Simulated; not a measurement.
# O6B2Sc2, PBE: a self-consistent calculation at fixed positions

Program: an electronic-structure code (development build), plane waves with its own PAW datasets. The cell is a slab in vacuum. It was generated, and needn't be a real material.

## Input

Lengths are in Å, energies in eV and positions fractional. Keys for the starting density, mixing and convergence are left out.

```yaml
crystal:
  lattice:
    - [4.5472, 0.0, 0.0]
    - [-2.275702, -5.376743, 0.0]
    - [0.0, 0.0, 10.9543]
  atoms:
    - { symbol: O, position: [0.580766, 0.914055, 0.307624] }
    - { symbol: O, position: [0.995527, 0.861842, 0.208324] }
    - { symbol: O, position: [0.462475, 0.780965, 0.063006] }
    - { symbol: O, position: [0.86887, 0.323362, 0.137885] }
    - { symbol: O, position: [0.466988, 0.382005, 0.238161] }
    - { symbol: O, position: [0.420119, 0.27487, 0.038723] }
    - { symbol: B, position: [0.873985, 0.912615, 0.309275] }
    - { symbol: B, position: [0.594112, 0.321817, 0.137549] }
    - { symbol: Sc, position: [0.944015, 0.023925, 0.051468] }
    - { symbol: Sc, position: [0.23385, 0.622109, 0.218919] }
kpoints:
  mp_grid: { grid: [4, 4, 1], shift: [0.0, 0.0, 0.0] }
magnetization:
  spin_polarized: false
scf:
  occupations: { method: methfessel_paxton, width: 0.265 }
  lower_state_search: "off"
hamiltonian:
  pseudopotentials: { kind: paw }
  xc: pbe
basis:
  ecutwfc: 420
```

## Result

- Free energy: -7994.8847 eV per cell, -799.4885 eV per atom (its zero depends on the PAW datasets)
- Energy extrapolated to zero smearing: -7994.8974 eV per cell
- Valence electrons: 64
- k-points at the start of the run: 10
- Spin: not polarised

Electrons near each atom are the smooth valence density's integral over a sphere (radii in Å: O 0.95, B 1.15, Sc 1.40). The spheres may overlap, only waves up to 11 Å⁻¹ are summed, and the values aren't ionic charges.

| Atom | Electrons |
|---|---|
| O 1 | 5.81 |
| O 2 | 5.95 |
| O 3 | 5.58 |
| O 4 | 6.04 |
| O 5 | 5.87 |
| O 6 | 5.90 |
| B 7 | 4.55 |
| B 8 | 6.44 |
| Sc 9 | 9.72 |
| Sc 10 | 10.04 |

Long-wave Fourier components of the smooth valence density, as its integral over the cell times exp(-iG·r), in electrons:

| h k l | d, Å | Re | Im |
|---|---|---|---|
| 0 0 1 | 10.954 | 27.6 | -43.5 |
| 0 0 2 | 5.477 | -9.56 | -21.7 |
| 0 1 0 | 5.377 | 4.94 | 2.06 |
| 0 1 1 | 4.827 | 7.60 | -4.96 |
| 0 1 -1 | 4.827 | -1.92 | -5.46 |
| 1 -1 0 | 4.189 | 3.61 | 7.56 |
| 1 0 0 | 4.188 | -3.59 | -1.28 |
| 1 -1 1 | 3.913 | 9.22 | 2.42 |
| 1 -1 -1 | 3.913 | -0.57 | 1.11 |
| 1 0 1 | 3.912 | -0.31 | 0.78 |
| 1 0 -1 | 3.912 | 2.60 | -2.83 |
| 0 1 2 | 3.837 | 3.63 | -5.33 |
| 0 1 -2 | 3.837 | 12.1 | -11.0 |
| 0 0 3 | 3.651 | 1.20 | 0.04 |

This state isn't known to be the ground state.
